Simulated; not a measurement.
# Tm4Ag4Al2, PBE: a self-consistent calculation at fixed positions

Program: an electronic-structure code (development build), plane waves with its own PAW datasets. The cell is a known structure type with other elements put in, at an estimated volume. It was generated, and needn't be a real material.

## Input

Lengths are in Å, energies in eV and positions fractional. Keys for the starting density, mixing and convergence are left out.

```yaml
crystal:
  lattice:
    - [4.36051553, 2.95910522, 2.05492039]
    - [4.36051553, -2.95910522, 2.05492039]
    - [-4.36051553, -2.95910522, 6.16476117]
  atoms:
    - { symbol: Tm, position: [0.106435, 0.71287, 0.393565] }
    - { symbol: Tm, position: [0.606435, 0.71287, 0.893565] }
    - { symbol: Tm, position: [0.393565, 0.28713, 0.106435] }
    - { symbol: Tm, position: [0.893565, 0.28713, 0.606435] }
    - { symbol: Ag, position: [0.0399, 0.7101, 0.75] }
    - { symbol: Ag, position: [0.5399, 0.7101, 0.25] }
    - { symbol: Ag, position: [0.4601, 0.2899, 0.75] }
    - { symbol: Ag, position: [0.9601, 0.2899, 0.25] }
    - { symbol: Al, position: [0.0, 0.0, 0.0] }
    - { symbol: Al, position: [0.5, 0.0, 0.5] }
kpoints:
  mp_grid: { grid: [4, 4, 3], shift: [0.0, 0.5, 0.5] }
magnetization:
  spin_polarized: true
scf:
  occupations: { method: gaussian, width: 0.0985 }
hamiltonian:
  pseudopotentials: { kind: paw }
  xc: pbe
basis:
  ecutwfc: 420
```

## Result

- Free energy: -83085.8836 eV per cell, -8308.5884 eV per atom (its zero depends on the PAW datasets)
- Energy extrapolated to zero smearing: -83085.7569 eV per cell
- Valence electrons: 174
- k-points at the start of the run: 24
- Spin: collinear
- Total spin moment of the cell: about 5.1 μB

Electrons near each atom are the smooth valence density's integral over a sphere (radii in Å: Tm 1.40, Ag 1.40, Al 1.40). The spheres may overlap, only waves up to 11 Å⁻¹ are summed, and the values aren't ionic charges. The spin moments are the program's own, from other spheres that don't overlap.

| Atom | Electrons | Spin moment, μB |
|---|---|---|
| Tm 1 | 20.88 | 1.31 |
| Tm 2 | 20.88 | 1.31 |
| Tm 3 | 20.88 | 1.31 |
| Tm 4 | 20.88 | 1.31 |
| Ag 5 | 18.36 | 0.00 |
| Ag 6 | 18.36 | 0.00 |
| Ag 7 | 18.36 | 0.00 |
| Ag 8 | 18.36 | 0.00 |
| Al 9 | 2.14 | 0.00 |
| Al 10 | 2.14 | 0.00 |

Long-wave Fourier components of the smooth valence density, as its integral over the cell times exp(-iG·r), in electrons:

| h k l | d, Å | Re | Im |
|---|---|---|---|
| 0 1 0 | 4.897 | -30.6 | 0.00 |
| 1 0 -1 | 4.897 | -30.6 | 0.00 |
| 1 1 -1 | 4.361 | -2.03 | 0.00 |
| 1 1 1 | 3.718 | -39.2 | 0.00 |
| 0 0 2 | 3.718 | -39.3 | 0.00 |
| 0 1 2 | 3.376 | -51.8 | 0.00 |
| 1 0 1 | 3.376 | -51.8 | 0.00 |
| 1 -1 -1 | 2.959 | 19.8 | 0.00 |
| 0 1 -2 | 2.669 | 64.2 | 0.00 |
| 1 0 -3 | 2.669 | 64.1 | 0.00 |
| 1 2 1 | 2.669 | 64.2 | 0.00 |
| 2 1 0 | 2.669 | 64.1 | 0.00 |
| 2 1 -2 | 2.609 | 26.4 | 0.00 |
| 1 2 -1 | 2.609 | 26.4 | 0.00 |

This state isn't known to be the ground state. An open f shell has many self-consistent states, and a run often ends in a higher one.
